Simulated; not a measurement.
# LaBa2RuO6, r2SCAN: a self-consistent calculation at fixed positions

Program: an electronic-structure code (development build), plane waves with its own PAW datasets. The cell is a known structure type with other elements put in, at an estimated volume. It was generated, and needn't be a real material. It carries a charge of -1 e.

## Input

Lengths are in Å, energies in eV and positions fractional. Keys for the starting density, mixing and convergence are left out.

```yaml
crystal:
  lattice:
    - [0.0, 4.242219, 4.242219]
    - [4.242219, 0.0, 4.242219]
    - [4.242219, 4.242219, 0.0]
  atoms:
    - { symbol: La, position: [0.5, 0.5, 0.5] }
    - { symbol: Ba, position: [0.25, 0.25, 0.25] }
    - { symbol: Ba, position: [0.75, 0.75, 0.75] }
    - { symbol: Ru, position: [0.0, 0.0, 0.0] }
    - { symbol: O, position: [0.767, 0.233, 0.233] }
    - { symbol: O, position: [0.233, 0.767, 0.233] }
    - { symbol: O, position: [0.233, 0.767, 0.767] }
    - { symbol: O, position: [0.767, 0.233, 0.767] }
    - { symbol: O, position: [0.233, 0.233, 0.767] }
    - { symbol: O, position: [0.767, 0.767, 0.233] }
kpoints:
  mp_grid: { grid: [4, 4, 4], shift: [0.0, 0.0, 0.0] }
magnetization:
  spin_polarized: true
  magnetic_field: 14.07
scf:
  occupations: { method: gaussian, width: 0.0447 }
hamiltonian:
  pseudopotentials: { kind: paw }
  xc: r2scan
total_charge: -1
basis:
  ecutwfc: 500
```

## Result

- Free energy: -27494.6052 eV per cell, -2749.4605 eV per atom (its zero depends on the PAW datasets)
- Energy extrapolated to zero smearing: -27494.6034 eV per cell
- Valence electrons: 84
- k-points at the start of the run: 36 (the crystal's symmetry wasn't imposed)
- Spin: collinear
- Total spin moment of the cell: about 2.0 μB

Electrons near each atom are the smooth valence density's integral over a sphere (radii in Å: La 1.40, Ba 1.40, Ru 1.40, O 0.95). The spheres may overlap, only waves up to 11 Å⁻¹ are summed, and the values aren't ionic charges. The spin moments are the program's own, from other spheres that don't overlap.

| Atom | Electrons | Spin moment, μB |
|---|---|---|
| La 1 | 8.68 | 0.00 |
| Ba 2 | 7.38 | 0.00 |
| Ba 3 | 7.38 | 0.00 |
| Ru 4 | 15.86 | 1.15 |
| O 5 | 5.75 | 0.07 |
| O 6 | 5.75 | 0.06 |
| O 7 | 5.75 | 0.07 |
| O 8 | 5.75 | 0.06 |
| O 9 | 5.75 | 0.07 |
| O 10 | 5.75 | 0.07 |

Long-wave Fourier components of the smooth valence density, as the integral over the cell of the density times exp(-iG·r), in electrons:

| h k l | d, Å | Re | Im |
|---|---|---|---|
| 0 0 1 | 4.899 | 9.06 | 0.00 |
| 0 1 0 | 4.899 | 9.05 | 0.00 |
| 1 0 0 | 4.899 | 9.05 | 0.00 |
| 1 1 1 | 4.899 | 9.05 | 0.00 |
| 0 1 1 | 4.242 | 18.3 | 0.00 |
| 1 0 1 | 4.242 | 18.3 | 0.00 |
| 1 1 0 | 4.242 | 18.3 | 0.00 |
| 0 1 -1 | 3.000 | 11.6 | 0.00 |
| 1 0 -1 | 3.000 | 11.7 | 0.00 |
| 1 1 2 | 3.000 | 11.6 | 0.00 |
| 1 -1 0 | 3.000 | 11.6 | 0.00 |
| 1 2 1 | 3.000 | 11.6 | 0.00 |
| 2 1 1 | 3.000 | 11.6 | 0.00 |
| 0 1 2 | 2.558 | 4.28 | 0.00 |

This state isn't known to be the ground state.
